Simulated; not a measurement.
# Pt2W, a composed functional: a self-consistent calculation at fixed positions

Program: an electronic-structure code (development build), plane waves with its own PAW datasets. The cell is a known structure type with other elements put in, at an estimated volume. It was generated, and needn't be a real material.

## Input

Lengths are in Å, energies in eV and positions fractional. Keys for the starting density, mixing and convergence are left out.

```yaml
crystal:
  lattice:
    - [0.0, 0.0, 3.979376]
    - [2.794051, 0.0, 0.0]
    - [1.397026, 4.191582, -1.989688]
  atoms:
    - { symbol: Pt, position: [0.353, 0.647, 0.706] }
    - { symbol: Pt, position: [0.647, 0.353, 0.294] }
    - { symbol: W, position: [0.0, 0.0, 0.0] }
kpoints:
  mp_grid: { grid: [5, 7, 4], shift: [0.5, 0.0, 0.0] }
magnetization:
  spin_polarized: false
scf:
  occupations: { method: fermi_dirac, width: 0.0693 }
  lower_state_search: "off"
hamiltonian:
  pseudopotentials: { kind: paw }
  xc: { exchange: r2scan, correlation: pbe }
basis:
  ecutwfc: 500
```

## Result

- Free energy: -35465.4262 eV per cell, -11821.8087 eV per atom (its zero depends on the PAW datasets)
- Energy extrapolated to zero smearing: -35465.4135 eV per cell
- Valence electrons: 50
- k-points at the start of the run: 71
- Spin: not polarised

Electrons near each atom are the smooth valence density's integral over a sphere (radii in Å: Pt 1.40, W 1.40). The spheres may overlap, only waves up to 11 Å⁻¹ are summed, and the values aren't ionic charges.

| Atom | Electrons |
|---|---|
| Pt 1 | 17.29 |
| Pt 2 | 17.29 |
| W 3 | 12.49 |

Long-wave Fourier components of the smooth valence density, as its integral over the cell times exp(-iG·r), in electrons:

| h k l | d, Å | Re | Im |
|---|---|---|---|
| 0 0 1 | 4.192 | 2.33 | 0.00 |
| 1 0 0 | 3.595 | -6.40 | 0.00 |
| 1 0 -1 | 3.595 | -6.40 | 0.00 |
| 0 1 0 | 2.651 | -5.35 | 0.00 |
| 0 1 1 | 2.651 | -5.35 | 0.00 |
| 1 0 1 | 2.287 | 19.7 | 0.00 |
| 1 0 -2 | 2.287 | 19.7 | 0.00 |
| 1 1 0 | 2.287 | 20.7 | 0.00 |
| 1 -1 -1 | 2.287 | 20.7 | 0.00 |
| 0 0 2 | 2.096 | -7.57 | 0.00 |
| 1 1 -1 | 2.007 | 0.41 | 0.00 |
| 1 1 1 | 2.007 | 0.41 | 0.00 |
| 1 -1 0 | 2.007 | 0.41 | 0.00 |
| 1 -1 -2 | 2.007 | 0.41 | 0.00 |

This state isn't known to be the ground state.
